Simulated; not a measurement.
# Cr2O5Dy5, PBE: a self-consistent calculation at fixed positions

Program: an electronic-structure code (development build), plane waves with its own PAW datasets. The system is an isolated atom, molecule or cluster in a periodic box.

## Input

Lengths are in Å, energies in eV and positions fractional. Keys for the starting density, mixing and convergence are left out.

```yaml
crystal:
  lattice:
    - [17.029956, 0.0, 0.0]
    - [0.0, 18.273438, 0.0]
    - [0.0, 0.0, 16.604073]
  atoms:
    - { symbol: Cr, position: [0.52445535, 0.497365205, 0.496094567] }
    - { symbol: O, position: [0.573068014, 0.470599622, 0.413980752] }
    - { symbol: O, position: [0.442735357, 0.451611817, 0.488723432] }
    - { symbol: O, position: [0.510480133, 0.588782602, 0.499167959] }
    - { symbol: O, position: [0.570204036, 0.483141222, 0.579903835] }
    - { symbol: Dy, position: [0.678962366, 0.472128934, 0.329272026] }
    - { symbol: Dy, position: [0.467102519, 0.700808543, 0.454923002] }
    - { symbol: Dy, position: [0.321037634, 0.417698428, 0.52926398] }
    - { symbol: Dy, position: [0.632593045, 0.408026675, 0.670727974] }
    - { symbol: Dy, position: [0.474118991, 0.390382014, 0.361631955] }
    - { symbol: O, position: [0.535417895, 0.315870388, 0.454612884] }
    - { symbol: Cr, position: [0.582256846, 0.299191457, 0.536167578] }
kpoints:
  mp_grid: { grid: [1, 1, 1], shift: [0.0, 0.0, 0.0] }
magnetization:
  spin_polarized: false
scf:
  occupations: { method: gaussian, width: 0.1702 }
  lower_state_search: "off"
hamiltonian:
  pseudopotentials: { kind: paw }
  xc: pbe
basis:
  ecutwfc: 420
```

## Result

- Free energy: -62593.8447 eV per cell, -5216.1537 eV per atom (its zero depends on the PAW datasets)
- Energy extrapolated to zero smearing: -62592.3595 eV per cell
- Valence electrons: 158
- k-points at the start of the run: 1
- Spin: not polarised

Electrons near each atom are the smooth valence density's integral over a sphere (radii in Å: Cr 1.40, O 0.95, Dy 1.40). The spheres may overlap, only waves up to 11 Å⁻¹ are summed, and the values aren't ionic charges.

| Atom | Electrons |
|---|---|
| Cr 1 | 16.87 |
| O 2 | 5.77 |
| O 3 | 5.80 |
| O 4 | 5.68 |
| O 5 | 5.75 |
| Dy 6 | 17.83 |
| Dy 7 | 17.81 |
| Dy 8 | 17.84 |
| Dy 9 | 17.87 |
| Dy 10 | 17.90 |
| O 11 | 5.74 |
| Cr 12 | 13.96 |

Long-wave Fourier components of the smooth valence density, as its integral over the cell times exp(-iG·r), in electrons:

| h k l | d, Å | Re | Im |
|---|---|---|---|
| 0 1 0 | 18.273 | -117 | -36.8 |
| 1 0 0 | 17.030 | -122 | 21.0 |
| 0 0 1 | 16.604 | -125 | -16.5 |
| 1 1 0 | 12.458 | 98.4 | 5.25 |
| 1 -1 0 | 12.458 | 75.3 | -42.0 |
| 0 1 1 | 12.289 | 93.9 | 37.7 |
| 0 1 -1 | 12.289 | 84.3 | 11.4 |
| 1 0 1 | 11.889 | 101 | 9.03 |
| 1 0 -1 | 11.889 | 98.3 | -18.9 |
| 1 1 1 | 9.965 | -82.0 | -16.8 |
| 1 1 -1 | 9.965 | -68.1 | -5.31 |
| 1 -1 1 | 9.965 | -65.1 | 4.80 |
| 1 -1 -1 | 9.965 | -59.9 | 32.0 |
| 0 2 0 | 9.137 | 39.8 | 60.7 |

This state isn't known to be the ground state.
